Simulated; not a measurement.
# Te4Ti5, PBE: a self-consistent calculation at fixed positions

Program: an electronic-structure code (development build), plane waves with its own PAW datasets. The cell is strained, with displaced atoms. It was generated, and needn't be a real material.

## Input

Lengths are in Å, energies in eV and positions fractional. Keys for the starting density, mixing and convergence are left out.

```yaml
crystal:
  lattice:
    - [0.00347, 0.010087, 3.746423]
    - [4.922988, -5.016529, 1.864296]
    - [4.923573, 5.020584, -1.854947]
  atoms:
    - { symbol: Te, position: [0.288719, 0.786882, 0.339252] }
    - { symbol: Te, position: [0.086917, 0.704933, 0.821437] }
    - { symbol: Te, position: [0.725848, 0.184154, 0.638154] }
    - { symbol: Te, position: [0.936913, 0.363432, 0.22529] }
    - { symbol: Ti, position: [0.02066, 0.010936, 0.050597] }
    - { symbol: Ti, position: [0.332595, 0.925077, 0.713718] }
    - { symbol: Ti, position: [0.34931, 0.291674, 0.961244] }
    - { symbol: Ti, position: [0.645131, 0.067479, 0.310397] }
    - { symbol: Ti, position: [0.682591, 0.70526, 0.042525] }
kpoints:
  mp_grid: { grid: [5, 3, 3], shift: [0.5, 0.5, 0.5] }
magnetization:
  spin_polarized: true
  magnetic_field: -4.15
scf:
  occupations: { method: methfessel_paxton, width: 0.0179 }
hamiltonian:
  pseudopotentials: { kind: paw }
  xc: pbe
basis:
  ecutwfc: 420
```

## Result

- Free energy: -40420.3150 eV per cell, -4491.1461 eV per atom (its zero depends on the PAW datasets)
- Energy extrapolated to zero smearing: -40420.3150 eV per cell
- Valence electrons: 124
- k-points at the start of the run: 23
- Spin: collinear
- Total spin moment of the cell: about -0.2 μB

Electrons near each atom are the smooth valence density's integral over a sphere (radii in Å: Te 1.40, Ti 1.40). The spheres may overlap, only waves up to 11 Å⁻¹ are summed, and the values aren't ionic charges. The spin moments are the program's own, from other spheres that don't overlap.

| Atom | Electrons | Spin moment, μB |
|---|---|---|
| Te 1 | 14.37 | 0.00 |
| Te 2 | 14.68 | 0.00 |
| Te 3 | 14.38 | 0.00 |
| Te 4 | 14.35 | 0.00 |
| Ti 5 | 11.33 | -0.03 |
| Ti 6 | 11.37 | -0.01 |
| Ti 7 | 10.93 | -0.03 |
| Ti 8 | 11.27 | -0.07 |
| Ti 9 | 11.36 | 0.00 |

Long-wave Fourier components of the smooth valence density, as its integral over the cell times exp(-iG·r), in electrons:

| h k l | d, Å | Re | Im |
|---|---|---|---|
| 0 0 1 | 7.035 | 16.3 | -5.59 |
| 0 1 0 | 7.030 | 20.2 | 3.39 |
| 0 1 -1 | 5.024 | -4.01 | 0.83 |
| 0 1 1 | 4.923 | -13.3 | 8.30 |
| 0 0 2 | 3.518 | -15.4 | 0.86 |
| 1 0 0 | 3.517 | 5.53 | -2.08 |
| 0 2 0 | 3.515 | -22.7 | 0.79 |
| 1 1 -1 | 3.504 | 2.78 | -3.78 |
| 1 1 0 | 3.504 | 12.2 | 0.14 |
| 1 0 -1 | 3.499 | 1.84 | -1.40 |
| 0 1 -2 | 3.171 | 14.4 | 1.74 |
| 0 2 -1 | 3.170 | -13.1 | 7.39 |
| 0 1 2 | 3.121 | -18.9 | -7.48 |
| 0 2 1 | 3.119 | 6.67 | -5.19 |

This state isn't known to be the ground state.
